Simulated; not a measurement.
# ClAl2O4Lu, r2SCAN: a self-consistent calculation at fixed positions

Program: an electronic-structure code (development build), plane waves with its own PAW datasets. The cell is disordered. It was generated, and needn't be a real material.

## Input

Lengths are in Å, energies in eV and positions fractional. Keys for the starting density, mixing and convergence are left out.

```yaml
crystal:
  lattice:
    - [4.314506, -1.345213, -0.699517]
    - [0.608881, 5.330147, -0.192566]
    - [-0.471885, 0.188402, 4.744837]
  atoms:
    - { symbol: Cl, position: [0.7223, 0.906182, 0.069886] }
    - { symbol: Al, position: [0.925204, 0.23576, 0.466083] }
    - { symbol: Al, position: [0.534249, 0.409042, 0.641605] }
    - { symbol: O, position: [0.850033, 0.794261, 0.593335] }
    - { symbol: O, position: [0.583704, 0.002665, 0.640004] }
    - { symbol: O, position: [0.180808, 0.954646, 0.443289] }
    - { symbol: O, position: [0.245546, 0.679705, 0.603595] }
    - { symbol: Lu, position: [0.155453, 0.572247, 0.070353] }
kpoints:
  mp_grid: { grid: [4, 4, 4], shift: [0.5, 0.0, 0.0] }
magnetization:
  spin_polarized: false
scf:
  occupations: { method: methfessel_paxton, width: 0.0126 }
  lower_state_search: "off"
hamiltonian:
  pseudopotentials: { kind: paw }
  xc: r2scan
basis:
  ecutwfc: 500
```

## Result

- Free energy: -19170.3768 eV per cell, -2396.2971 eV per atom (its zero depends on the PAW datasets)
- Energy extrapolated to zero smearing: -19170.3768 eV per cell
- Valence electrons: 62
- k-points at the start of the run: 32
- Spin: not polarised

Electrons near each atom are the smooth valence density's integral over a sphere (radii in Å: Cl 1.28, Al 1.40, O 0.95, Lu 1.40). The spheres may overlap, only waves up to 11 Å⁻¹ are summed, and the values aren't ionic charges.

| Atom | Electrons |
|---|---|
| Cl 1 | 6.33 |
| Al 2 | 2.21 |
| Al 3 | 2.15 |
| O 4 | 5.44 |
| O 5 | 5.49 |
| O 6 | 5.50 |
| O 7 | 5.58 |
| Lu 8 | 22.71 |

Long-wave Fourier components of the smooth valence density, as its integral over the cell times exp(-iG·r), in electrons:

| h k l | d, Å | Re | Im |
|---|---|---|---|
| 0 1 0 | 5.272 | -6.27 | 21.4 |
| 0 0 1 | 4.604 | 4.24 | -1.95 |
| 1 0 0 | 4.341 | 11.2 | -14.0 |
| 1 -1 0 | 3.711 | -17.9 | 11.5 |
| 1 0 -1 | 3.677 | 14.5 | -0.30 |
| 0 1 -1 | 3.570 | -18.2 | -4.38 |
| 0 1 1 | 3.375 | -18.0 | 8.48 |
| 1 -1 -1 | 3.192 | -13.1 | 10.7 |
| 1 1 0 | 3.079 | -3.92 | 24.0 |
| 1 1 -1 | 2.867 | -7.62 | 15.2 |
| 1 0 1 | 2.811 | -0.53 | -12.8 |
| 1 -1 1 | 2.659 | -8.39 | 14.1 |
| 0 2 0 | 2.636 | 12.2 | -8.61 |
| 1 -2 0 | 2.468 | 16.1 | -3.04 |

This state isn't known to be the ground state.
